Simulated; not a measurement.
# Mn12Rh12As12, r2SCAN: a self-consistent calculation at fixed positions

Program: an electronic-structure code (development build), plane waves with its own PAW datasets. The cell is a slab in vacuum. It was generated, and needn't be a real material.

## Input

Lengths are in Å, energies in eV and positions fractional. Keys for the starting density, mixing and convergence are left out.

```yaml
crystal:
  lattice:
    - [3.802879, 0.0, 0.0]
    - [0.049382, -6.469076, 0.0]
    - [0.0, 0.0, 34.452834]
  atoms:
    - { symbol: Mn, position: [0.456338, 0.744078, 0.079971] }
    - { symbol: Mn, position: [0.550062, 0.218636, 0.236806] }
    - { symbol: Mn, position: [0.565023, 0.705035, 0.406226] }
    - { symbol: Mn, position: [0.583602, 0.109198, 0.56702] }
    - { symbol: Mn, position: [0.508919, 0.257209, 0.047725] }
    - { symbol: Mn, position: [0.494285, 0.728188, 0.205025] }
    - { symbol: Mn, position: [0.536645, 0.222805, 0.372388] }
    - { symbol: Mn, position: [0.53713, 0.648077, 0.537901] }
    - { symbol: Mn, position: [0.499746, 0.077028, 0.140486] }
    - { symbol: Mn, position: [0.57121, 0.588373, 0.311687] }
    - { symbol: Mn, position: [0.519427, 0.052155, 0.473114] }
    - { symbol: Mn, position: [0.639128, 0.503966, 0.635986] }
    - { symbol: Rh, position: [0.010152, 0.913286, 0.014385] }
    - { symbol: Rh, position: [0.054224, 0.404036, 0.188579] }
    - { symbol: Rh, position: [0.03724, 0.849535, 0.354099] }
    - { symbol: Rh, position: [0.030884, 0.323532, 0.511779] }
    - { symbol: Rh, position: [0.04679, 0.411089, 0.103794] }
    - { symbol: Rh, position: [0.123255, 0.91399, 0.261574] }
    - { symbol: Rh, position: [0.0657, 0.329547, 0.431532] }
    - { symbol: Rh, position: [0.053602, 0.826627, 0.591744] }
    - { symbol: Rh, position: [0.045719, 0.818508, 0.132929] }
    - { symbol: Rh, position: [0.058281, 0.276757, 0.302838] }
    - { symbol: Rh, position: [0.051747, 0.718726, 0.475857] }
    - { symbol: Rh, position: [0.119715, 0.190385, 0.646546] }
    - { symbol: As, position: [0.441181, 0.518999, 0.135678] }
    - { symbol: As, position: [0.525582, 0.978356, 0.307521] }
    - { symbol: As, position: [0.598247, 0.424773, 0.461958] }
    - { symbol: As, position: [0.655337, 0.920015, 0.624973] }
    - { symbol: As, position: [0.939766, 0.526951, 0.038871] }
    - { symbol: As, position: [0.029174, 0.012667, 0.198937] }
    - { symbol: As, position: [0.054289, 0.485688, 0.358779] }
    - { symbol: As, position: [0.138296, 0.955533, 0.521998] }
    - { symbol: As, position: [0.017578, 0.06251, 0.085032] }
    - { symbol: As, position: [0.047269, 0.507642, 0.258986] }
    - { symbol: As, position: [0.027367, 0.957382, 0.4211] }
    - { symbol: As, position: [0.990798, 0.403564, 0.585863] }
kpoints:
  mp_grid: { grid: [5, 3, 1], shift: [0.5, 0.0, 0.0] }
magnetization:
  spin_polarized: false
scf:
  occupations: { method: fermi_dirac }
  lower_state_search: "off"
hamiltonian:
  pseudopotentials: { kind: paw }
  xc: r2scan
basis:
  ecutwfc: 500
```

## Result

- Free energy: -182181.1552 eV per cell, -5060.5876 eV per atom (its zero depends on the PAW datasets)
- Energy extrapolated to zero smearing: -182180.0790 eV per cell
- Valence electrons: 564
- k-points at the start of the run: 8
- Spin: not polarised

Electrons near each atom are the smooth valence density's integral over a sphere (radii in Å: Mn 1.40, Rh 1.40, As 1.40). The spheres may overlap, only waves up to 11 Å⁻¹ are summed, and the values aren't ionic charges.

| Atom | Electrons |
|---|---|
| Mn 1 | 14.42 |
| Mn 2 | 14.24 |
| Mn 3 | 14.29 |
| Mn 4 | 14.45 |
| Mn 5 | 14.22 |
| Mn 6 | 14.18 |
| Mn 7 | 14.18 |
| Mn 8 | 14.11 |
| Mn 9 | 14.33 |
| Mn 10 | 14.41 |
| Mn 11 | 14.51 |
| Mn 12 | 14.17 |
| Rh 13 | 15.90 |
| Rh 14 | 16.29 |
| Rh 15 | 16.43 |
| Rh 16 | 16.34 |
| Rh 17 | 17.04 |
| Rh 18 | 16.60 |
| Rh 19 | 16.72 |
| Rh 20 | 16.78 |
| Rh 21 | 16.62 |
| Rh 22 | 16.67 |
| Rh 23 | 16.49 |
| Rh 24 | 16.03 |
| As 25 | 15.14 |
| As 26 | 14.44 |
| As 27 | 14.79 |
| As 28 | 14.95 |
| As 29 | 14.16 |
| As 30 | 14.45 |
| As 31 | 14.50 |
| As 32 | 14.69 |
| As 33 | 14.54 |
| As 34 | 14.59 |
| As 35 | 14.46 |
| As 36 | 14.24 |

Long-wave Fourier components of the smooth valence density, as the integral over the cell of the density times exp(-iG·r), in electrons:

| h k l | d, Å | Re | Im |
|---|---|---|---|
| 0 0 1 | 34.453 | -121 | -206 |
| 0 0 2 | 17.226 | 58.6 | -99.4 |
| 0 0 3 | 11.484 | -9.86 | -7.13 |
| 0 0 4 | 8.613 | -35.7 | -51.3 |
| 0 0 5 | 6.891 | 3.03 | -41.5 |
| 0 1 0 | 6.469 | 9.68 | -4.83 |
| 0 1 1 | 6.358 | -0.01 | 12.0 |
| 0 1 -1 | 6.358 | -6.56 | 1.67 |
| 0 1 2 | 6.056 | 0.27 | -0.90 |
| 0 1 -2 | 6.056 | 5.91 | 14.1 |
| 0 0 6 | 5.742 | -6.15 | 26.0 |
| 0 1 3 | 5.636 | 2.43 | 12.7 |
| 0 1 -3 | 5.636 | 0.63 | -19.7 |
| 0 1 4 | 5.173 | 15.0 | -6.07 |

This state isn't known to be the ground state. Spin polarisation was switched off, and a magnetic state may lie much lower.
